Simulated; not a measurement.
# Ga4Ni2Y2, PBE: a self-consistent calculation at fixed positions

Program: an electronic-structure code (development build), plane waves with its own PAW datasets. The cell is strained, with displaced atoms. It was generated, and needn't be a real material.

## Input

Lengths are in Å, energies in eV and positions fractional. Keys for the starting density, mixing and convergence are left out.

```yaml
crystal:
  lattice:
    - [4.04809, -0.020135, 0.034015]
    - [2.048537, -4.99801, 0.02465]
    - [-0.054509, 0.010068, -6.522526]
  atoms:
    - { symbol: Ga, position: [0.32788, 0.301075, 0.961373] }
    - { symbol: Ga, position: [0.633301, 0.705669, 0.446908] }
    - { symbol: Ga, position: [0.648818, 0.730474, 0.07402] }
    - { symbol: Ga, position: [0.365032, 0.302767, 0.550446] }
    - { symbol: Ni, position: [0.800448, 0.431906, 0.77183] }
    - { symbol: Ni, position: [0.215236, 0.59368, 0.239377] }
    - { symbol: "Y", position: [0.062044, 0.851247, 0.762956] }
    - { symbol: "Y", position: [0.930526, 0.133758, 0.26003] }
kpoints:
  mp_grid: { grid: [5, 4, 3], shift: [0.0, 0.0, 0.5] }
magnetization:
  spin_polarized: false
scf:
  occupations: { method: fermi_dirac }
  lower_state_search: "off"
hamiltonian:
  pseudopotentials: { kind: paw }
  xc: pbe
basis:
  ecutwfc: 420
```

## Result

- Free energy: -34513.6112 eV per cell, -4314.2014 eV per atom (its zero depends on the PAW datasets)
- Energy extrapolated to zero smearing: -34513.5572 eV per cell
- Valence electrons: 110
- k-points at the start of the run: 31
- Spin: not polarised

Electrons near each atom are the smooth valence density's integral over a sphere (radii in Å: Ga 1.40, Ni 1.38, Y 1.40). The spheres may overlap, only waves up to 11 Å⁻¹ are summed, and the values aren't ionic charges.

| Atom | Electrons |
|---|---|
| Ga 1 | 12.36 |
| Ga 2 | 12.32 |
| Ga 3 | 12.42 |
| Ga 4 | 12.24 |
| Ni 5 | 17.89 |
| Ni 6 | 18.02 |
| Y 7 | 8.95 |
| Y 8 | 9.02 |

Long-wave Fourier components of the smooth valence density, as its integral over the cell times exp(-iG·r), in electrons:

| h k l | d, Å | Re | Im |
|---|---|---|---|
| 0 0 1 | 6.522 | 3.26 | -2.80 |
| 0 1 0 | 4.988 | -29.6 | 3.42 |
| 0 1 -1 | 3.968 | -18.4 | 1.99 |
| 0 1 1 | 3.956 | 16.2 | -1.92 |
| 1 1 0 | 3.764 | -6.00 | 0.51 |
| 1 0 0 | 3.738 | -4.34 | -0.96 |
| 1 1 -1 | 3.284 | -14.9 | 2.22 |
| 1 0 -1 | 3.263 | 16.2 | -3.64 |
| 0 0 2 | 3.261 | -9.92 | 0.68 |
| 1 1 1 | 3.236 | 9.52 | -2.32 |
| 1 0 1 | 3.223 | -9.08 | 2.37 |
| 0 1 -2 | 2.733 | 6.15 | -3.24 |
| 0 1 2 | 2.726 | 12.1 | -5.55 |
| 1 2 0 | 2.582 | 15.2 | 1.24 |

This state isn't known to be the ground state.
